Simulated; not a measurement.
# Ti4Ge4Ce4, PBE: a self-consistent calculation at fixed positions

Program: an electronic-structure code (development build), plane waves with its own PAW datasets. The cell is a known structure type with other elements put in, at an estimated volume. It was generated, and needn't be a real material.

## Input

Lengths are in Å, energies in eV and positions fractional. Keys for the starting density, mixing and convergence are left out.

```yaml
crystal:
  lattice:
    - [4.17146669, 0.0, 7.91953426]
    - [0.0, 4.17146669, 0.0]
    - [4.17146669, 0.0, -7.91953426]
  atoms:
    - { symbol: Ti, position: [0.375, 0.25, 0.375] }
    - { symbol: Ti, position: [0.875, 0.25, 0.875] }
    - { symbol: Ti, position: [0.125, 0.75, 0.125] }
    - { symbol: Ti, position: [0.625, 0.75, 0.625] }
    - { symbol: Ge, position: [0.2435, 0.25, 0.0065] }
    - { symbol: Ge, position: [0.7435, 0.25, 0.5065] }
    - { symbol: Ge, position: [0.2565, 0.75, 0.4935] }
    - { symbol: Ge, position: [0.7565, 0.75, 0.9935] }
    - { symbol: Ce, position: [0.451, 0.25, 0.799] }
    - { symbol: Ce, position: [0.951, 0.25, 0.299] }
    - { symbol: Ce, position: [0.049, 0.75, 0.701] }
    - { symbol: Ce, position: [0.549, 0.75, 0.201] }
kpoints:
  mp_grid: { grid: [3, 4, 3], shift: [0.5, 0.0, 0.5] }
magnetization:
  spin_polarized: true
scf:
  occupations: { method: gaussian, width: 0.1234 }
hamiltonian:
  pseudopotentials: { kind: paw }
  xc: pbe
basis:
  ecutwfc: 420
```

## Result

- Free energy: -53487.7849 eV per cell, -4457.3154 eV per atom (its zero depends on the PAW datasets)
- Energy extrapolated to zero smearing: -53487.6885 eV per cell
- Valence electrons: 152
- k-points at the start of the run: 12
- Spin: collinear
- Total spin moment of the cell: about 3.3 μB

Electrons near each atom are the smooth valence density's integral over a sphere (radii in Å: Ti 1.40, Ge 1.40, Ce 1.40). The spheres may overlap, only waves up to 11 Å⁻¹ are summed, and the values aren't ionic charges. The spin moments are the program's own, from other spheres that don't overlap.

| Atom | Electrons | Spin moment, μB |
|---|---|---|
| Ti 1 | 10.77 | -0.23 |
| Ti 2 | 10.77 | -0.23 |
| Ti 3 | 10.77 | -0.23 |
| Ti 4 | 10.77 | -0.23 |
| Ge 5 | 13.12 | -0.02 |
| Ge 6 | 13.12 | -0.02 |
| Ge 7 | 13.12 | -0.02 |
| Ge 8 | 13.12 | -0.02 |
| Ce 9 | 9.35 | 0.78 |
| Ce 10 | 9.35 | 0.78 |
| Ce 11 | 9.35 | 0.78 |
| Ce 12 | 9.35 | 0.78 |

Long-wave Fourier components of the smooth valence density, as its integral over the cell times exp(-iG·r), in electrons:

| h k l | d, Å | Re | Im |
|---|---|---|---|
| 1 0 -1 | 7.920 | 24.8 | 0.00 |
| 2 0 -2 | 3.960 | -18.0 | 0.00 |
| 0 0 2 | 3.691 | 23.0 | 0.00 |
| 1 1 -1 | 3.691 | -23.0 | 0.00 |
| 1 -1 -1 | 3.691 | 23.0 | 0.00 |
| 2 0 0 | 3.691 | -23.0 | 0.00 |
| 1 1 1 | 2.950 | -27.6 | 0.00 |
| 1 -1 1 | 2.950 | 27.6 | 0.00 |
| 1 0 -3 | 2.872 | 21.7 | 0.00 |
| 2 1 -2 | 2.872 | -21.7 | 0.00 |
| 2 -1 -2 | 2.872 | 21.7 | 0.00 |
| 3 0 -1 | 2.872 | -21.7 | 0.00 |
| 0 1 2 | 2.764 | 33.0 | 0.00 |
| 0 1 -2 | 2.764 | -33.0 | 0.00 |

This state isn't known to be the ground state. An open f shell has many self-consistent states, and a run often ends in a higher one.
